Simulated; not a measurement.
# Sb2N6, PBE: a self-consistent calculation at fixed positions

Program: an electronic-structure code (development build), plane waves with its own PAW datasets. The cell is a known structure type with other elements put in, then strained and with its atoms displaced. It was generated, and needn't be a real material.

## Input

Lengths are in Å, energies in eV and positions fractional. Keys for the starting density, mixing and convergence are left out.

```yaml
crystal:
  lattice:
    - [2.322603, 3.637959, 0.00673]
    - [2.437571, -3.714245, 0.001521]
    - [-0.0121, -0.005069, -7.13571]
  atoms:
    - { symbol: Sb, position: [0.212259, 0.778492, 0.743656] }
    - { symbol: Sb, position: [0.773269, 0.196678, 0.248145] }
    - { symbol: "N", position: [0.596959, 0.695894, 0.753056] }
    - { symbol: "N", position: [0.716319, 0.618814, 0.250424] }
    - { symbol: "N", position: [0.034245, 0.458416, 0.923869] }
    - { symbol: "N", position: [0.04622, 0.448107, 0.567042] }
    - { symbol: "N", position: [0.446464, 0.039929, 0.069849] }
    - { symbol: "N", position: [0.450413, 0.042509, 0.431994] }
kpoints:
  mp_grid: { grid: [5, 5, 3], shift: [0.5, 0.5, 0.0] }
magnetization:
  spin_polarized: false
scf:
  occupations: { method: fermi_dirac }
  lower_state_search: "off"
hamiltonian:
  pseudopotentials: { kind: paw }
  xc: pbe
basis:
  ecutwfc: 420
```

## Result

- Free energy: -15247.5853 eV per cell, -1905.9482 eV per atom (its zero depends on the PAW datasets)
- Energy extrapolated to zero smearing: -15247.4454 eV per cell
- Valence electrons: 60
- k-points at the start of the run: 38
- Spin: not polarised

Electrons near each atom are the smooth valence density's integral over a sphere (radii in Å: Sb 1.40, N 1.02). The spheres may overlap, only waves up to 11 Å⁻¹ are summed, and the values aren't ionic charges.

| Atom | Electrons |
|---|---|
| Sb 1 | 14.12 |
| Sb 2 | 13.96 |
| N 3 | 4.60 |
| N 4 | 4.46 |
| N 5 | 4.57 |
| N 6 | 4.58 |
| N 7 | 4.63 |
| N 8 | 4.61 |

Long-wave Fourier components of the smooth valence density, as its integral over the cell times exp(-iG·r), in electrons:

| h k l | d, Å | Re | Im |
|---|---|---|---|
| 0 0 1 | 7.136 | -0.43 | 0.13 |
| 0 1 0 | 4.053 | 1.18 | 2.54 |
| 1 0 0 | 3.938 | -0.01 | 1.78 |
| 1 -1 0 | 3.675 | -24.8 | 0.38 |
| 0 0 2 | 3.568 | -17.6 | -0.65 |
| 0 1 -1 | 3.528 | 19.8 | 6.02 |
| 0 1 1 | 3.521 | -19.8 | -6.29 |
| 1 0 -1 | 3.453 | -20.3 | -3.94 |
| 1 0 1 | 3.442 | 20.1 | 5.34 |
| 1 -1 -1 | 3.269 | -0.56 | 0.19 |
| 1 -1 1 | 3.265 | 0.88 | -0.59 |
| 0 1 -2 | 2.681 | -0.92 | -6.73 |
| 0 1 2 | 2.675 | -0.38 | -7.76 |
| 1 0 -2 | 2.649 | 0.63 | -6.90 |

This state isn't known to be the ground state.
